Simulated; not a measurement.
# Ca8In4, r2SCAN: a self-consistent calculation at fixed positions

Program: an electronic-structure code (development build), plane waves with its own PAW datasets. The cell is a slab in vacuum. It was generated, and needn't be a real material.

## Input

Lengths are in Å, energies in eV and positions fractional. Keys for the starting density, mixing and convergence are left out.

```yaml
crystal:
  lattice:
    - [11.473328, 0.0, 0.0]
    - [0.009421, -7.370593, 0.0]
    - [0.0, 0.0, 17.767401]
  atoms:
    - { symbol: Ca, position: [0.463933, 0.045661, 0.199411] }
    - { symbol: Ca, position: [0.941865, 0.509196, 0.193019] }
    - { symbol: Ca, position: [0.387468, 0.485312, 0.234104] }
    - { symbol: Ca, position: [0.867823, 0.92481, 0.234897] }
    - { symbol: In, position: [0.712927, 0.210247, 0.125728] }
    - { symbol: In, position: [0.218928, 0.260339, 0.128266] }
    - { symbol: In, position: [0.950575, 0.710256, 0.044782] }
    - { symbol: In, position: [0.44296, 0.775918, 0.058023] }
    - { symbol: Ca, position: [0.954561, 0.197674, 0.031744] }
    - { symbol: Ca, position: [0.469245, 0.331741, 0.042373] }
    - { symbol: Ca, position: [0.698049, 0.647461, 0.117138] }
    - { symbol: Ca, position: [0.182892, 0.849224, 0.129549] }
kpoints:
  mp_grid: { grid: [2, 3, 1], shift: [0.5, 0.5, 0.0] }
magnetization:
  spin_polarized: false
scf:
  occupations: { method: fermi_dirac }
  lower_state_search: "off"
hamiltonian:
  pseudopotentials: { kind: paw }
  xc: r2scan
basis:
  ecutwfc: 500
```

## Result

- Free energy: -37017.1546 eV per cell, -3084.7629 eV per atom (its zero depends on the PAW datasets)
- Energy extrapolated to zero smearing: -37016.9721 eV per cell
- Valence electrons: 132
- k-points at the start of the run: 3
- Spin: not polarised

Electrons near each atom are the smooth valence density's integral over a sphere (radii in Å: Ca 1.40, In 1.40). The spheres may overlap, only waves up to 11 Å⁻¹ are summed, and the values aren't ionic charges.

| Atom | Electrons |
|---|---|
| Ca 1 | 8.34 |
| Ca 2 | 8.38 |
| Ca 3 | 8.30 |
| Ca 4 | 8.30 |
| In 5 | 11.43 |
| In 6 | 11.43 |
| In 7 | 11.41 |
| In 8 | 11.39 |
| Ca 9 | 8.26 |
| Ca 10 | 8.32 |
| Ca 11 | 8.37 |
| Ca 12 | 8.33 |

Long-wave Fourier components of the smooth valence density, as its integral over the cell times exp(-iG·r), in electrons:

| h k l | d, Å | Re | Im |
|---|---|---|---|
| 0 0 1 | 17.767 | 83.5 | -82.4 |
| 1 0 0 | 11.473 | -0.80 | 2.60 |
| 1 0 1 | 9.638 | 1.63 | 3.99 |
| 1 0 -1 | 9.638 | -0.50 | -0.53 |
| 0 0 2 | 8.884 | 3.30 | -80.5 |
| 0 1 0 | 7.371 | -1.76 | -0.46 |
| 1 0 2 | 7.024 | 2.92 | 2.88 |
| 1 0 -2 | 7.024 | 1.97 | -1.21 |
| 0 1 1 | 6.808 | -3.80 | 0.41 |
| 0 1 -1 | 6.808 | 0.27 | 0.12 |
| 1 1 0 | 6.205 | -2.61 | 6.62 |
| 1 -1 0 | 6.198 | 3.77 | -6.28 |
| 0 0 3 | 5.923 | -21.7 | -31.8 |
| 1 1 1 | 5.858 | 8.22 | 1.85 |

This state isn't known to be the ground state.
